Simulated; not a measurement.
# Rh4LiFe6, a composed functional: a self-consistent calculation at fixed positions

Program: an electronic-structure code (development build), plane waves with its own PAW datasets. The cell is a known structure type with other elements put in, then strained and with its atoms displaced. It was generated, and needn't be a real material.

## Input

Lengths are in Å, energies in eV and positions fractional. Keys for the starting density, mixing and convergence are left out.

```yaml
crystal:
  lattice:
    - [4.699426, 0.006165, 0.010809]
    - [-2.344374, 4.059384, 0.00334]
    - [0.010481, -2.695191, 6.106288]
  atoms:
    - { symbol: Rh, position: [0.322694, 0.665542, 0.999715] }
    - { symbol: Rh, position: [0.684001, 0.346736, 0.008757] }
    - { symbol: Li, position: [0.000275, 0.010717, 0.990953] }
    - { symbol: Fe, position: [0.601409, 0.698204, 0.32296] }
    - { symbol: Fe, position: [0.653947, 0.18901, 0.29] }
    - { symbol: Fe, position: [0.092993, 0.701304, 0.301885] }
    - { symbol: Fe, position: [0.415284, 0.272524, 0.67277] }
    - { symbol: Fe, position: [0.926425, 0.302958, 0.682269] }
    - { symbol: Fe, position: [0.40676, 0.828203, 0.687756] }
    - { symbol: Rh, position: [0.121721, 0.248918, 0.364557] }
    - { symbol: Rh, position: [0.893719, 0.761287, 0.597479] }
kpoints:
  mp_grid: { grid: [5, 5, 3], shift: [0.0, 0.5, 0.5] }
magnetization:
  spin_polarized: false
scf:
  occupations: { method: fermi_dirac }
  lower_state_search: "off"
hamiltonian:
  pseudopotentials: { kind: paw }
  xc: { exchange: r2scan, correlation: pbe }
basis:
  ecutwfc: 500
```

## Result

- Free energy: -52765.2730 eV per cell, -4796.8430 eV per atom (its zero depends on the PAW datasets)
- Energy extrapolated to zero smearing: -52765.0101 eV per cell
- Valence electrons: 167
- k-points at the start of the run: 38
- Spin: not polarised

Electrons near each atom are the smooth valence density's integral over a sphere (radii in Å: Rh 1.40, Li 1.40, Fe 1.40). The spheres may overlap, only waves up to 11 Å⁻¹ are summed, and the values aren't ionic charges.

| Atom | Electrons |
|---|---|
| Rh 1 | 16.88 |
| Rh 2 | 17.00 |
| Li 3 | 3.43 |
| Fe 4 | 17.12 |
| Fe 5 | 17.24 |
| Fe 6 | 17.32 |
| Fe 7 | 16.78 |
| Fe 8 | 16.89 |
| Fe 9 | 16.86 |
| Rh 10 | 17.21 |
| Rh 11 | 17.30 |

Long-wave Fourier components of the smooth valence density, as its integral over the cell times exp(-iG·r), in electrons:

| h k l | d, Å | Re | Im |
|---|---|---|---|
| 0 0 1 | 6.112 | -22.8 | -4.67 |
| 1 0 0 | 3.981 | -6.72 | 2.59 |
| 1 -1 0 | 3.966 | -18.9 | 1.15 |
| 0 1 -1 | 3.963 | -15.9 | -5.26 |
| 0 1 0 | 3.720 | -13.4 | -0.68 |
| 1 -1 1 | 3.717 | -15.1 | -0.56 |
| 1 0 -1 | 3.713 | -22.0 | 3.00 |
| 0 0 2 | 3.056 | -23.0 | -5.03 |
| 1 0 1 | 3.054 | -5.82 | -4.10 |
| 1 -1 -1 | 3.038 | -17.3 | 0.89 |
| 0 1 -2 | 3.034 | -7.85 | 8.27 |
| 0 1 1 | 2.728 | -1.84 | 2.22 |
| 1 -1 2 | 2.725 | -0.90 | 1.63 |
| 1 0 -2 | 2.717 | 1.41 | -2.55 |

This state isn't known to be the ground state.
